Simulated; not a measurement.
# F6PtMnCu, a composed functional: a self-consistent calculation at fixed positions

Program: an electronic-structure code (development build), plane waves with its own PAW datasets. The cell is a crystal's, with a point defect. It was generated, and needn't be a real material.

## Input

Lengths are in Å, energies in eV and positions fractional. Keys for the starting density, mixing and convergence are left out.

```yaml
crystal:
  lattice:
    - [5.226771, -0.049516, 0.022853]
    - [-2.656267, 4.509372, -0.025615]
    - [0.049885, -3.005007, 4.938326]
  atoms:
    - { symbol: F, position: [0.253756, 0.882683, 0.751372] }
    - { symbol: F, position: [0.849429, 0.119741, 0.740199] }
    - { symbol: F, position: [0.672746, 0.542469, 0.789216] }
    - { symbol: F, position: [0.775336, 0.133276, 0.263082] }
    - { symbol: F, position: [0.125976, 0.865028, 0.228356] }
    - { symbol: F, position: [0.385328, 0.523582, 0.247656] }
    - { symbol: Pt, position: [0.041272, 0.030512, 0.997754] }
    - { symbol: Mn, position: [0.495098, 0.977621, 0.461966] }
    - { symbol: Cu, position: [0.250688, 0.481967, 0.659116] }
kpoints:
  mp_grid: { grid: [4, 5, 4], shift: [0.0, 0.5, 0.5] }
magnetization:
  spin_polarized: false
scf:
  occupations: { method: methfessel_paxton, width: 0.1359 }
  lower_state_search: "off"
hamiltonian:
  pseudopotentials: { kind: paw }
  xc: { exchange: rpbe, correlation: lda }
basis:
  ecutwfc: 420
```

## Result

- Free energy: -28132.9584 eV per cell, -3125.8843 eV per atom (its zero depends on the PAW datasets)
- Energy extrapolated to zero smearing: -28132.9646 eV per cell
- Valence electrons: 94
- k-points at the start of the run: 40
- Spin: not polarised

Electrons near each atom are the smooth valence density's integral over a sphere (radii in Å: F 0.96, Pt 1.40, Mn 1.40, Cu 1.40). The spheres may overlap, only waves up to 11 Å⁻¹ are summed, and the values aren't ionic charges.

| Atom | Electrons |
|---|---|
| F 1 | 6.81 |
| F 2 | 6.73 |
| F 3 | 6.75 |
| F 4 | 6.73 |
| F 5 | 6.73 |
| F 6 | 6.80 |
| Pt 7 | 17.23 |
| Mn 8 | 14.76 |
| Cu 9 | 18.33 |

Long-wave Fourier components of the smooth valence density, as its integral over the cell times exp(-iG·r), in electrons:

| h k l | d, Å | Re | Im |
|---|---|---|---|
| 0 0 1 | 4.929 | -5.30 | 11.2 |
| 1 -1 0 | 4.338 | 2.31 | 17.2 |
| 0 1 -1 | 4.298 | 7.46 | 13.6 |
| 1 0 0 | 4.291 | 2.26 | -18.2 |
| 1 -1 1 | 3.895 | 17.4 | -9.46 |
| 0 1 0 | 3.824 | 13.3 | -0.16 |
| 1 0 -1 | 3.823 | 16.2 | 2.61 |
| 0 1 -2 | 2.861 | 21.4 | -16.7 |
| 1 0 1 | 2.857 | 25.7 | 7.74 |
| 1 -1 -1 | 2.855 | 26.7 | -15.1 |
| 1 -2 1 | 2.616 | 18.3 | 4.28 |
| 2 -1 0 | 2.613 | 17.5 | -5.55 |
| 1 1 -1 | 2.574 | 17.0 | -8.21 |
| 1 -1 2 | 2.492 | 13.5 | -10.4 |

This state isn't known to be the ground state.
